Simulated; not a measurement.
# V6Ni4Lu2, PBE: a self-consistent calculation at fixed positions

Program: an electronic-structure code (development build), plane waves with its own PAW datasets. The cell is a known structure type with other elements put in, then strained and with its atoms displaced. It was generated, and needn't be a real material.

## Input

Lengths are in Å, energies in eV and positions fractional. Keys for the starting density, mixing and convergence are left out.

```yaml
crystal:
  lattice:
    - [4.831296, 3.778254, -0.018725]
    - [4.840992, -3.790844, -0.018628]
    - [0.018864, 6.4e-05, -4.983206]
  atoms:
    - { symbol: V, position: [0.467506, 0.931203, 0.743803] }
    - { symbol: V, position: [0.52425, 0.088164, 0.233241] }
    - { symbol: V, position: [0.925689, 0.491999, 0.246789] }
    - { symbol: V, position: [0.091852, 0.511224, 0.747871] }
    - { symbol: Ni, position: [0.19065, 0.202277, 0.998679] }
    - { symbol: Ni, position: [0.800958, 0.79569, 0.505825] }
    - { symbol: Ni, position: [0.811777, 0.78168, 0.007656] }
    - { symbol: Ni, position: [0.202416, 0.182888, 0.496582] }
    - { symbol: V, position: [0.056371, 0.942726, 0.753254] }
    - { symbol: V, position: [0.939802, 0.068871, 0.249082] }
    - { symbol: Lu, position: [0.636481, 0.336113, 0.720098] }
    - { symbol: Lu, position: [0.353058, 0.661502, 0.259977] }
kpoints:
  mp_grid: { grid: [3, 3, 4], shift: [0.0, 0.0, 0.5] }
magnetization:
  spin_polarized: false
scf:
  occupations: { method: fermi_dirac }
  lower_state_search: "off"
hamiltonian:
  pseudopotentials: { kind: paw }
  xc: pbe
basis:
  ecutwfc: 420
```

## Result

- Free energy: -70295.9002 eV per cell, -5857.9917 eV per atom (its zero depends on the PAW datasets)
- Energy extrapolated to zero smearing: -70295.5857 eV per cell
- Valence electrons: 200
- k-points at the start of the run: 18
- Spin: not polarised

Electrons near each atom are the smooth valence density's integral over a sphere (radii in Å: V 1.40, Ni 1.38, Lu 1.40). The spheres may overlap, only waves up to 11 Å⁻¹ are summed, and the values aren't ionic charges.

| Atom | Electrons |
|---|---|
| V 1 | 12.48 |
| V 2 | 12.45 |
| V 3 | 12.64 |
| V 4 | 12.47 |
| Ni 5 | 18.38 |
| Ni 6 | 18.21 |
| Ni 7 | 18.28 |
| Ni 8 | 18.36 |
| V 9 | 12.65 |
| V 10 | 12.65 |
| Lu 11 | 22.86 |
| Lu 12 | 22.84 |

Long-wave Fourier components of the smooth valence density, as its integral over the cell times exp(-iG·r), in electrons:

| h k l | d, Å | Re | Im |
|---|---|---|---|
| 0 1 0 | 5.968 | 14.9 | -0.75 |
| 1 0 0 | 5.953 | 13.2 | -2.54 |
| 0 0 1 | 4.983 | -4.26 | -0.67 |
| 1 1 0 | 4.836 | -22.5 | 0.40 |
| 0 1 1 | 3.834 | 15.2 | 2.27 |
| 1 0 1 | 3.830 | -4.99 | -2.79 |
| 0 1 -1 | 3.816 | -14.7 | -0.14 |
| 1 0 -1 | 3.812 | 14.5 | -0.07 |
| 1 -1 0 | 3.784 | 24.7 | -4.52 |
| 1 1 1 | 3.484 | -9.58 | 0.52 |
| 1 1 -1 | 3.457 | -1.34 | 0.42 |
| 1 -1 1 | 3.014 | 31.8 | 2.98 |
| 1 -1 -1 | 3.014 | -30.2 | 0.99 |
| 0 2 0 | 2.984 | -22.5 | -7.74 |

This state isn't known to be the ground state.
